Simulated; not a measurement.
# Lu2In2O4, r2SCAN: a self-consistent calculation at fixed positions

Program: an electronic-structure code (development build), plane waves with its own PAW datasets. The cell is a known structure type with other elements put in, at an estimated volume. It was generated, and needn't be a real material.

## Input

Lengths are in Å, energies in eV and positions fractional. Keys for the starting density, mixing and convergence are left out.

```yaml
crystal:
  lattice:
    - [4.144347, 0.0, 0.0]
    - [2.072173, -6.049602, 0.0]
    - [0.0, 0.0, -6.048006]
  atoms:
    - { symbol: Lu, position: [0.312, 0.376, 0.75] }
    - { symbol: Lu, position: [0.688, 0.624, 0.25] }
    - { symbol: In, position: [0.984, 0.032, 0.75] }
    - { symbol: In, position: [0.016, 0.968, 0.25] }
    - { symbol: O, position: [0.118, 0.764, 0.0] }
    - { symbol: O, position: [0.882, 0.236, 0.5] }
    - { symbol: O, position: [0.882, 0.236, 0.0] }
    - { symbol: O, position: [0.118, 0.764, 0.5] }
kpoints:
  mp_grid: { grid: [5, 3, 3], shift: [0.0, 0.0, 0.0] }
magnetization:
  spin_polarized: false
scf:
  occupations: { method: fermi_dirac }
  lower_state_search: "off"
hamiltonian:
  pseudopotentials: { kind: paw }
  xc: r2scan
basis:
  ecutwfc: 500
```

## Result

- Free energy: -42984.1702 eV per cell, -5373.0213 eV per atom (its zero depends on the PAW datasets)
- Energy extrapolated to zero smearing: -42984.1306 eV per cell
- Valence electrons: 100
- k-points at the start of the run: 16
- Spin: not polarised

Electrons near each atom are the smooth valence density's integral over a sphere (radii in Å: Lu 1.40, In 1.40, O 0.95). The spheres may overlap, only waves up to 11 Å⁻¹ are summed, and the values aren't ionic charges.

| Atom | Electrons |
|---|---|
| Lu 1 | 22.62 |
| Lu 2 | 22.62 |
| In 3 | 11.98 |
| In 4 | 11.98 |
| O 5 | 5.68 |
| O 6 | 5.68 |
| O 7 | 5.68 |
| O 8 | 5.68 |

Long-wave Fourier components of the smooth valence density, as its integral over the cell times exp(-iG·r), in electrons:

| h k l | d, Å | Re | Im |
|---|---|---|---|
| 0 1 0 | 6.050 | -7.61 | 0.00 |
| 0 1 1 | 4.277 | 32.1 | 0.00 |
| 0 1 -1 | 4.277 | -32.1 | 0.00 |
| 1 0 0 | 3.921 | 18.2 | 0.00 |
| 1 1 0 | 3.921 | 18.2 | 0.00 |
| 1 0 1 | 3.290 | 31.7 | 0.00 |
| 1 0 -1 | 3.290 | -31.7 | 0.00 |
| 1 1 1 | 3.290 | -31.7 | 0.00 |
| 1 1 -1 | 3.290 | 31.7 | 0.00 |
| 0 2 0 | 3.025 | -3.58 | 0.00 |
| 0 0 2 | 3.024 | -31.7 | 0.00 |
| 1 2 0 | 2.890 | 33.7 | 0.00 |
| 1 -1 0 | 2.890 | 33.7 | 0.00 |
| 0 2 1 | 2.705 | -26.5 | 0.00 |

This state isn't known to be the ground state.
